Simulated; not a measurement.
# GeMn3N, B3LYP5: a self-consistent calculation at fixed positions

Program: an electronic-structure code (development build), plane waves with its own PAW datasets. The cell is a known structure type with other elements put in, at an estimated volume. It was generated, and needn't be a real material.

## Input

Lengths are in Å, energies in eV and positions fractional. Keys for the starting density, mixing and convergence are left out.

```yaml
crystal:
  lattice:
    - [3.88474, 0.0, 0.0]
    - [0.0, 3.88474, 0.0]
    - [0.0, 0.0, 3.88474]
  atoms:
    - { symbol: Ge, position: [0.0, 0.0, 0.0], spin: 0.0 }
    - { symbol: Mn, position: [0.0, 0.5, 0.5], spin: 4.5 }
    - { symbol: Mn, position: [0.5, 0.0, 0.5], spin: 4.5 }
    - { symbol: Mn, position: [0.5, 0.5, 0.0], spin: 4.5 }
    - { symbol: "N", position: [0.5, 0.5, 0.5], spin: 0.0 }
kpoints:
  mp_grid: { grid: [5, 5, 5], shift: [0, 0, 0] }
magnetization:
  spin_polarized: true
scf:
  occupations: { method: fermi_dirac }
hamiltonian:
  pseudopotentials: { kind: paw }
  xc: b3lyp5
basis:
  ecutwfc: 420
```

## Result

- Free energy: -16391.2620 eV per cell, -3278.2524 eV per atom (its zero depends on the PAW datasets)
- Energy extrapolated to zero smearing: -16391.2534 eV per cell
- Valence electrons: 64
- k-points at the start of the run: 10
- Spin: collinear
- Total spin moment of the cell: about 3.5 μB

Electrons near each atom are the smooth valence density's integral over a sphere (radii in Å: Ge 1.40, Mn 1.40, N 1.02). The spheres may overlap, only waves up to 11 Å⁻¹ are summed, and the values aren't ionic charges. The spin moments are the program's own, from other spheres that don't overlap.

| Atom | Electrons | Spin moment, μB |
|---|---|---|
| Ge 1 | 13.28 | -0.06 |
| Mn 2 | 14.98 | -3.19 |
| Mn 3 | 14.97 | 3.18 |
| Mn 4 | 14.97 | 3.18 |
| N 5 | 5.33 | -0.01 |

Long-wave Fourier components of the smooth valence density, as its integral over the cell times exp(-iG·r), in electrons:

| h k l | d, Å | Re | Im |
|---|---|---|---|
| 0 0 1 | 3.885 | -4.81 | 0.00 |
| 0 1 0 | 3.885 | -4.81 | 0.00 |
| 1 0 0 | 3.885 | -4.77 | 0.00 |
| 0 1 1 | 2.747 | 2.55 | 0.00 |
| 0 1 -1 | 2.747 | 2.55 | 0.00 |
| 1 0 1 | 2.747 | 2.58 | 0.00 |
| 1 0 -1 | 2.747 | 2.58 | 0.00 |
| 1 1 0 | 2.747 | 2.58 | 0.00 |
| 1 -1 0 | 2.747 | 2.58 | 0.00 |
| 1 1 1 | 2.243 | 30.6 | 0.00 |
| 1 1 -1 | 2.243 | 30.6 | 0.00 |
| 1 -1 1 | 2.243 | 30.6 | 0.00 |
| 1 -1 -1 | 2.243 | 30.6 | 0.00 |
| 0 0 2 | 1.942 | 31.1 | 0.00 |

This state isn't known to be the ground state.
